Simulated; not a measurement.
# SnZnNa6, PBE: a self-consistent calculation at fixed positions

Program: an electronic-structure code (development build), plane waves with its own PAW datasets. The cell is a crystal's, with a point defect. It was generated, and needn't be a real material.

## Input

Lengths are in Å, energies in eV and positions fractional. Keys for the starting density, mixing and convergence are left out.

```yaml
crystal:
  lattice:
    - [-0.118239, 5.514845, -0.046663]
    - [5.257252, -2.866269, -0.148556]
    - [1.663911, 0.050385, -9.096456]
  atoms:
    - { symbol: Sn, position: [0.165272, 0.279903, 0.770392] }
    - { symbol: Zn, position: [0.058244, 0.035726, 0.001717] }
    - { symbol: Na, position: [0.499762, 0.972755, 0.721034] }
    - { symbol: Na, position: [0.553588, 0.080798, 0.261478] }
    - { symbol: Na, position: [0.278501, 0.530728, 0.071845] }
    - { symbol: Na, position: [0.663093, 0.374832, 0.940482] }
    - { symbol: Na, position: [0.167517, 0.361803, 0.391569] }
    - { symbol: Na, position: [0.822681, 0.655021, 0.591797] }
kpoints:
  mp_grid: { grid: [4, 4, 2], shift: [0.0, 0.5, 0.0] }
magnetization:
  spin_polarized: false
scf:
  occupations: { method: fermi_dirac }
  lower_state_search: "off"
hamiltonian:
  pseudopotentials: { kind: paw }
  xc: pbe
basis:
  ecutwfc: 420
```

## Result

- Free energy: -18260.6911 eV per cell, -2282.5864 eV per atom (its zero depends on the PAW datasets)
- Energy extrapolated to zero smearing: -18260.6419 eV per cell
- Valence electrons: 80
- k-points at the start of the run: 16
- Spin: not polarised

Electrons near each atom are the smooth valence density's integral over a sphere (radii in Å: Sn 1.40, Zn 1.40, Na 1.40). The spheres may overlap, only waves up to 11 Å⁻¹ are summed, and the values aren't ionic charges.

| Atom | Electrons |
|---|---|
| Sn 1 | 12.38 |
| Zn 2 | 11.29 |
| Na 3 | 8.24 |
| Na 4 | 8.22 |
| Na 5 | 8.30 |
| Na 6 | 8.30 |
| Na 7 | 8.23 |
| Na 8 | 8.20 |

Long-wave Fourier components of the smooth valence density, as its integral over the cell times exp(-iG·r), in electrons:

| h k l | d, Å | Re | Im |
|---|---|---|---|
| 0 0 1 | 9.035 | 12.9 | 11.4 |
| 0 1 0 | 5.079 | -0.04 | -19.5 |
| 1 -1 0 | 4.938 | 8.01 | 6.70 |
| 0 1 1 | 4.894 | 4.92 | -7.59 |
| 1 0 0 | 4.754 | 2.10 | -11.5 |
| 0 0 2 | 4.518 | -0.19 | 0.47 |
| 1 -1 -1 | 4.499 | 1.61 | -8.53 |
| 1 0 1 | 4.425 | -0.37 | -2.69 |
| 1 -1 1 | 4.184 | 10.2 | 6.77 |
| 0 1 -1 | 4.072 | 2.42 | -8.45 |
| 1 0 -1 | 4.019 | 3.22 | -9.26 |
| 0 1 2 | 3.801 | 6.05 | 6.76 |
| 1 -1 -2 | 3.486 | 19.0 | -9.89 |
| 1 0 2 | 3.483 | 19.3 | 5.06 |

This state isn't known to be the ground state.
